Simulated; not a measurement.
# La2Os2As2O2, r2SCAN with spin-orbit coupling: a self-consistent calculation at fixed positions

Program: an electronic-structure code (development build), plane waves with its own PAW datasets. The cell is a known structure type with other elements put in, then strained and with its atoms displaced. It was generated, and needn't be a real material.

## Input

Lengths are in Å, energies in eV and positions fractional. Keys for the starting density, mixing and convergence are left out.

```yaml
crystal:
  lattice:
    - [4.119001, -0.006851, -0.009005]
    - [-0.006851, 4.091392, -0.020904]
    - [-0.019507, -0.04528, 8.967215]
  atoms:
    - { symbol: La, position: [0.249996, 0.248781, 0.155088] }
    - { symbol: La, position: [0.737505, 0.787013, 0.86541] }
    - { symbol: Os, position: [0.768949, 0.23914, 0.499769] }
    - { symbol: Os, position: [0.227834, 0.750396, 0.50143] }
    - { symbol: As, position: [0.239756, 0.267079, 0.646653] }
    - { symbol: As, position: [0.732142, 0.770453, 0.356175] }
    - { symbol: O, position: [0.722478, 0.240174, 0.012628] }
    - { symbol: O, position: [0.25027, 0.761762, 0.013037] }
kpoints:
  mp_grid: { grid: [5, 5, 2], shift: [0.5, 0.0, 0.5] }
magnetization:
  noncollinear: true
  spin_orbit: true
scf:
  occupations: { method: fermi_dirac }
hamiltonian:
  pseudopotentials: { kind: paw_fr }
  xc: r2scan
basis:
  ecutwfc: 500
```

## Result

- Free energy: -46116.7928 eV per cell, -5764.5991 eV per atom (its zero depends on the PAW datasets)
- Energy extrapolated to zero smearing: -46116.7586 eV per cell
- Valence electrons: 96
- k-points at the start of the run: 25
- Spin: spinor wavefunctions, with every site's spin moment under 0.01 μB

Electrons near each atom are the smooth valence density's integral over a sphere (radii in Å: La 1.40, Os 1.40, As 1.40, O 0.95). The spheres may overlap, only waves up to 11 Å⁻¹ are summed, and the values aren't ionic charges.

| Atom | Electrons |
|---|---|
| La 1 | 8.20 |
| La 2 | 8.18 |
| Os 3 | 15.15 |
| Os 4 | 15.12 |
| As 5 | 14.67 |
| As 6 | 14.71 |
| O 7 | 5.72 |
| O 8 | 5.71 |

Long-wave Fourier components of the smooth valence density, as its integral over the cell times exp(-iG·r), in electrons:

| h k l | d, Å | Re | Im |
|---|---|---|---|
| 0 0 1 | 8.967 | -23.9 | -1.46 |
| 0 0 2 | 4.483 | 25.9 | -1.43 |
| 1 0 0 | 4.119 | 1.07 | -0.14 |
| 0 1 0 | 4.091 | 3.26 | -0.18 |
| 1 0 -1 | 3.749 | -13.2 | -1.05 |
| 1 0 1 | 3.737 | 5.78 | 1.64 |
| 0 1 -1 | 3.736 | -8.72 | 1.54 |
| 0 1 1 | 3.708 | 9.93 | -0.97 |
| 1 0 -2 | 3.040 | 29.3 | 3.28 |
| 0 1 -2 | 3.038 | 28.1 | -1.69 |
| 1 0 2 | 3.027 | -25.7 | -0.59 |
| 0 1 2 | 3.007 | -25.6 | 4.44 |
| 0 0 3 | 2.989 | 2.21 | -1.08 |
| 1 -1 0 | 2.908 | 0.39 | 4.82 |

This state isn't known to be the ground state.
